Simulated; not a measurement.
# P2K4BeI, PBE: a self-consistent calculation at fixed positions

Program: an electronic-structure code (development build), plane waves with its own PAW datasets. The cell is a crystal's, with a point defect. It was generated, and needn't be a real material.

## Input

Lengths are in Å, energies in eV and positions fractional. Keys for the starting density, mixing and convergence are left out.

```yaml
crystal:
  lattice:
    - [5.956634, 0.008867, -0.005646]
    - [-2.970638, 5.207952, -0.001051]
    - [-0.013584, -3.481626, 8.980545]
  atoms:
    - { symbol: P, position: [0.041628, 0.12636, 0.234711] }
    - { symbol: P, position: [0.905267, 0.835358, 0.762346] }
    - { symbol: K, position: [0.37852, 0.753128, 0.13403] }
    - { symbol: K, position: [0.617665, 0.215629, 0.859689] }
    - { symbol: K, position: [0.208382, 0.420949, 0.624915] }
    - { symbol: K, position: [0.775452, 0.599038, 0.377752] }
    - { symbol: Be, position: [0.979997, 0.972707, 0.99346] }
    - { symbol: I, position: [0.516087, 0.895693, 0.477093] }
kpoints:
  mp_grid: { grid: [4, 4, 2], shift: [0.5, 0.0, 0.0] }
magnetization:
  spin_polarized: false
scf:
  occupations: { method: fermi_dirac }
  lower_state_search: "off"
hamiltonian:
  pseudopotentials: { kind: paw }
  xc: pbe
total_charge: -1
basis:
  ecutwfc: 420
```

## Result

- Free energy: -15267.4474 eV per cell, -1908.4309 eV per atom (its zero depends on the PAW datasets)
- Energy extrapolated to zero smearing: -15267.4467 eV per cell
- Valence electrons: 66
- k-points at the start of the run: 16
- Spin: not polarised

Electrons near each atom are the smooth valence density's integral over a sphere (radii in Å: P 1.39, K 1.40, Be 1.31, I 1.40). The spheres may overlap, only waves up to 11 Å⁻¹ are summed, and the values aren't ionic charges.

| Atom | Electrons |
|---|---|
| P 1 | 4.32 |
| P 2 | 4.37 |
| K 3 | 7.86 |
| K 4 | 7.84 |
| K 5 | 7.83 |
| K 6 | 7.90 |
| Be 7 | 1.86 |
| I 8 | 15.24 |

Long-wave Fourier components of the smooth valence density, as its integral over the cell times exp(-iG·r), in electrons:

| h k l | d, Å | Re | Im |
|---|---|---|---|
| 0 0 1 | 8.978 | -14.3 | -1.94 |
| 0 1 -1 | 5.119 | -10.8 | -6.93 |
| 1 0 0 | 5.083 | -13.1 | 2.77 |
| 1 -1 0 | 5.074 | -8.05 | 11.3 |
| 0 1 0 | 4.859 | 6.69 | 10.1 |
| 1 0 -1 | 4.837 | 7.41 | -3.35 |
| 1 -1 1 | 4.821 | 4.15 | -8.98 |
| 0 0 2 | 4.489 | 5.17 | 3.63 |
| 0 1 -2 | 4.125 | 3.93 | 3.34 |
| 1 0 1 | 4.100 | 5.90 | 0.25 |
| 1 -1 -1 | 4.100 | -0.65 | -8.17 |
| 0 1 1 | 3.743 | 9.96 | -8.62 |
| 1 0 -2 | 3.738 | 6.34 | 4.45 |
| 1 -1 2 | 3.727 | 6.06 | 5.89 |

This state isn't known to be the ground state.
